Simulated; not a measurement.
# Sn2Mn2Pd4, r2SCAN: a self-consistent calculation at fixed positions

Program: an electronic-structure code (development build), plane waves with its own PAW datasets. The cell is strained, with displaced atoms. It was generated, and needn't be a real material.

## Input

Lengths are in Å, energies in eV and positions fractional. Keys for the starting density, mixing and convergence are left out.

```yaml
crystal:
  lattice:
    - [-3.43202, 6.591832, 3.459845]
    - [3.247811, -0.014876, 3.305387]
    - [3.235594, 3.199032, -0.002658]
  atoms:
    - { symbol: Sn, position: [0.249272, 0.761166, 0.464727] }
    - { symbol: Sn, position: [0.767533, 0.259128, 0.473507] }
    - { symbol: Mn, position: [0.995234, 0.95098, 0.020545] }
    - { symbol: Mn, position: [0.497715, 0.504187, 0.026264] }
    - { symbol: Pd, position: [0.126783, 0.349213, 0.250239] }
    - { symbol: Pd, position: [0.600037, 0.92577, 0.247689] }
    - { symbol: Pd, position: [0.367987, 0.15433, 0.734698] }
    - { symbol: Pd, position: [0.8505, 0.572045, 0.817848] }
kpoints:
  mp_grid: { grid: [3, 5, 5], shift: [0.5, 0.5, 0.0] }
magnetization:
  spin_polarized: false
scf:
  occupations: { method: fermi_dirac, width: 0.0336 }
  lower_state_search: "off"
hamiltonian:
  pseudopotentials: { kind: paw }
  xc: r2scan
basis:
  ecutwfc: 500
```

## Result

- Free energy: -47824.5821 eV per cell, -5978.0728 eV per atom (its zero depends on the PAW datasets)
- Energy extrapolated to zero smearing: -47824.5583 eV per cell
- Valence electrons: 130
- k-points at the start of the run: 38
- Spin: not polarised

Electrons near each atom are the smooth valence density's integral over a sphere (radii in Å: Sn 1.40, Mn 1.40, Pd 1.40). The spheres may overlap, only waves up to 11 Å⁻¹ are summed, and the values aren't ionic charges.

| Atom | Electrons |
|---|---|
| Sn 1 | 12.24 |
| Sn 2 | 12.27 |
| Mn 3 | 14.05 |
| Mn 4 | 14.14 |
| Pd 5 | 17.29 |
| Pd 6 | 17.27 |
| Pd 7 | 17.26 |
| Pd 8 | 17.36 |

Long-wave Fourier components of the smooth valence density, as the integral over the cell of the density times exp(-iG·r), in electrons:

| h k l | d, Å | Re | Im |
|---|---|---|---|
| 1 0 0 | 7.807 | -1.82 | -0.83 |
| 0 1 0 | 3.978 | -0.79 | -6.54 |
| 0 1 1 | 3.914 | -4.45 | 0.34 |
| 2 0 0 | 3.904 | 2.81 | 3.09 |
| 1 0 1 | 3.885 | 0.75 | 5.76 |
| 1 -1 0 | 3.785 | 0.46 | -4.12 |
| 0 0 1 | 3.763 | 8.74 | -8.43 |
| 1 1 1 | 3.760 | 3.99 | -1.38 |
| 1 1 0 | 3.344 | -9.58 | -2.54 |
| 1 -1 -1 | 3.286 | -9.24 | -10.8 |
| 2 0 1 | 3.249 | -9.88 | -5.25 |
| 1 0 -1 | 3.046 | 4.58 | 5.14 |
| 2 1 1 | 3.029 | -1.95 | 7.09 |
| 2 -1 0 | 3.026 | 3.51 | -10.8 |

This state isn't known to be the ground state. Spin polarisation was switched off, and a magnetic state may lie much lower.
